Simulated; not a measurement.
# Zn4Ca2Sb4, r2SCAN: a self-consistent calculation at fixed positions

Program: an electronic-structure code (development build), plane waves with its own PAW datasets. The cell is strained, with displaced atoms. It was generated, and needn't be a real material.

## Input

Lengths are in Å, energies in eV and positions fractional. Keys for the starting density, mixing and convergence are left out.

```yaml
crystal:
  lattice:
    - [6.597925, 3.787675, 0.169414]
    - [-2.11591, 3.643225, 0.023894]
    - [0.122289, 0.116974, 7.420187]
  atoms:
    - { symbol: Zn, position: [0.157759, 0.543108, 0.629154] }
    - { symbol: Zn, position: [0.651819, 0.997395, 0.636743] }
    - { symbol: Zn, position: [0.326043, 0.02513, 0.356506] }
    - { symbol: Zn, position: [0.829594, 0.489149, 0.372805] }
    - { symbol: Ca, position: [0.980999, 0.983686, 0.005461] }
    - { symbol: Ca, position: [0.506045, 0.493427, 0.023303] }
    - { symbol: Sb, position: [0.187001, 0.566237, 0.242348] }
    - { symbol: Sb, position: [0.665946, 0.937806, 0.255947] }
    - { symbol: Sb, position: [0.341378, 0.971073, 0.771984] }
    - { symbol: Sb, position: [0.830611, 0.47187, 0.75202] }
kpoints:
  mp_grid: { grid: [3, 4, 3], shift: [0.0, 0.0, 0.0] }
magnetization:
  spin_polarized: false
scf:
  occupations: { method: fermi_dirac, width: 0.0113 }
  lower_state_search: "off"
hamiltonian:
  pseudopotentials: { kind: paw }
  xc: r2scan
basis:
  ecutwfc: 500
```

## Result

- Free energy: -42946.4890 eV per cell, -4294.6489 eV per atom (its zero depends on the PAW datasets)
- Energy extrapolated to zero smearing: -42946.4890 eV per cell
- Valence electrons: 128
- k-points at the start of the run: 19
- Spin: not polarised

Electrons near each atom are the smooth valence density's integral over a sphere (radii in Å: Zn 1.40, Ca 1.40, Sb 1.40). The spheres may overlap, only waves up to 11 Å⁻¹ are summed, and the values aren't ionic charges.

| Atom | Electrons |
|---|---|
| Zn 1 | 11.20 |
| Zn 2 | 11.29 |
| Zn 3 | 11.34 |
| Zn 4 | 11.25 |
| Ca 5 | 8.48 |
| Ca 6 | 8.55 |
| Sb 7 | 13.38 |
| Sb 8 | 13.40 |
| Sb 9 | 13.35 |
| Sb 10 | 13.36 |

Long-wave Fourier components of the smooth valence density, as its integral over the cell times exp(-iG·r), in electrons:

| h k l | d, Å | Re | Im |
|---|---|---|---|
| 1 0 0 | 7.602 | -2.62 | 0.69 |
| 0 0 1 | 7.414 | -10.0 | -1.83 |
| 1 0 1 | 5.430 | -2.88 | 0.24 |
| 1 0 -1 | 5.194 | 1.08 | -2.63 |
| 0 1 0 | 4.213 | 0.32 | 9.93 |
| 2 0 0 | 3.801 | -27.1 | 1.10 |
| 0 0 2 | 3.707 | -32.9 | 0.39 |
| 1 -1 0 | 3.693 | -29.9 | -1.38 |
| 0 1 1 | 3.681 | 5.96 | 0.75 |
| 1 1 0 | 3.676 | -20.3 | -0.85 |
| 0 1 -1 | 3.645 | -3.23 | -0.26 |
| 2 0 1 | 3.445 | 12.9 | 7.93 |
| 1 0 2 | 3.392 | 3.35 | 1.63 |
| 1 1 1 | 3.336 | 33.5 | 0.27 |

This state isn't known to be the ground state.
